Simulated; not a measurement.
# Th2Se6Mn2, PBE: a self-consistent calculation at fixed positions

Program: an electronic-structure code (development build), plane waves with its own PAW datasets. The cell is strained, with displaced atoms. It was generated, and needn't be a real material.

## Input

Lengths are in Å, energies in eV and positions fractional. Keys for the starting density, mixing and convergence are left out.

```yaml
crystal:
  lattice:
    - [4.01474, 0.096422, 0.004737]
    - [1.854318, -6.482532, -0.209064]
    - [-0.010917, -0.306971, -9.301544]
  atoms:
    - { symbol: Th, position: [0.800406, 0.505353, 0.743482] }
    - { symbol: Th, position: [0.251661, 0.521429, 0.253731] }
    - { symbol: Se, position: [0.102144, 0.84392, 0.761952] }
    - { symbol: Se, position: [0.896093, 0.190806, 0.229882] }
    - { symbol: Mn, position: [0.033977, 0.007382, 0.007791] }
    - { symbol: Mn, position: [0.031903, 0.975017, 0.498251] }
    - { symbol: Se, position: [0.38273, 0.271944, 0.935043] }
    - { symbol: Se, position: [0.642221, 0.725089, 0.440937] }
    - { symbol: Se, position: [0.674898, 0.704724, 0.063595] }
    - { symbol: Se, position: [0.365818, 0.259884, 0.563143] }
kpoints:
  mp_grid: { grid: [5, 3, 2], shift: [0.5, 0.5, 0.0] }
magnetization:
  spin_polarized: false
scf:
  occupations: { method: fermi_dirac }
  lower_state_search: "off"
hamiltonian:
  pseudopotentials: { kind: paw }
  xc: pbe
basis:
  ecutwfc: 420
```

## Result

- Free energy: -67087.0734 eV per cell, -6708.7073 eV per atom (its zero depends on the PAW datasets)
- Energy extrapolated to zero smearing: -67086.8346 eV per cell
- Valence electrons: 150
- k-points at the start of the run: 16
- Spin: not polarised

Electrons near each atom are the smooth valence density's integral over a sphere (radii in Å: Th 1.40, Se 1.40, Mn 1.40). The spheres may overlap, only waves up to 11 Å⁻¹ are summed, and the values aren't ionic charges.

| Atom | Electrons |
|---|---|
| Th 1 | 8.47 |
| Th 2 | 8.49 |
| Se 3 | 15.09 |
| Se 4 | 15.07 |
| Mn 5 | 14.16 |
| Mn 6 | 14.08 |
| Se 7 | 15.02 |
| Se 8 | 15.09 |
| Se 9 | 15.08 |
| Se 10 | 15.00 |

Long-wave Fourier components of the smooth valence density, as its integral over the cell times exp(-iG·r), in electrons:

| h k l | d, Å | Re | Im |
|---|---|---|---|
| 0 0 1 | 9.287 | 2.16 | -0.32 |
| 0 1 0 | 6.515 | 13.3 | 0.92 |
| 0 1 1 | 5.505 | -3.35 | -0.70 |
| 0 1 -1 | 5.177 | 1.95 | -6.86 |
| 0 0 2 | 4.643 | 22.5 | -2.92 |
| 0 1 2 | 3.904 | 13.8 | 1.29 |
| 1 0 0 | 3.886 | 13.6 | -1.94 |
| 1 1 0 | 3.784 | 11.0 | -4.14 |
| 0 1 -2 | 3.670 | 21.0 | 1.83 |
| 1 0 -1 | 3.610 | -15.6 | 2.82 |
| 1 0 1 | 3.560 | 21.7 | 1.55 |
| 1 1 1 | 3.527 | -11.4 | -2.57 |
| 1 1 -1 | 3.481 | 17.2 | 0.72 |
| 0 2 0 | 3.257 | -25.9 | -1.46 |

This state isn't known to be the ground state.
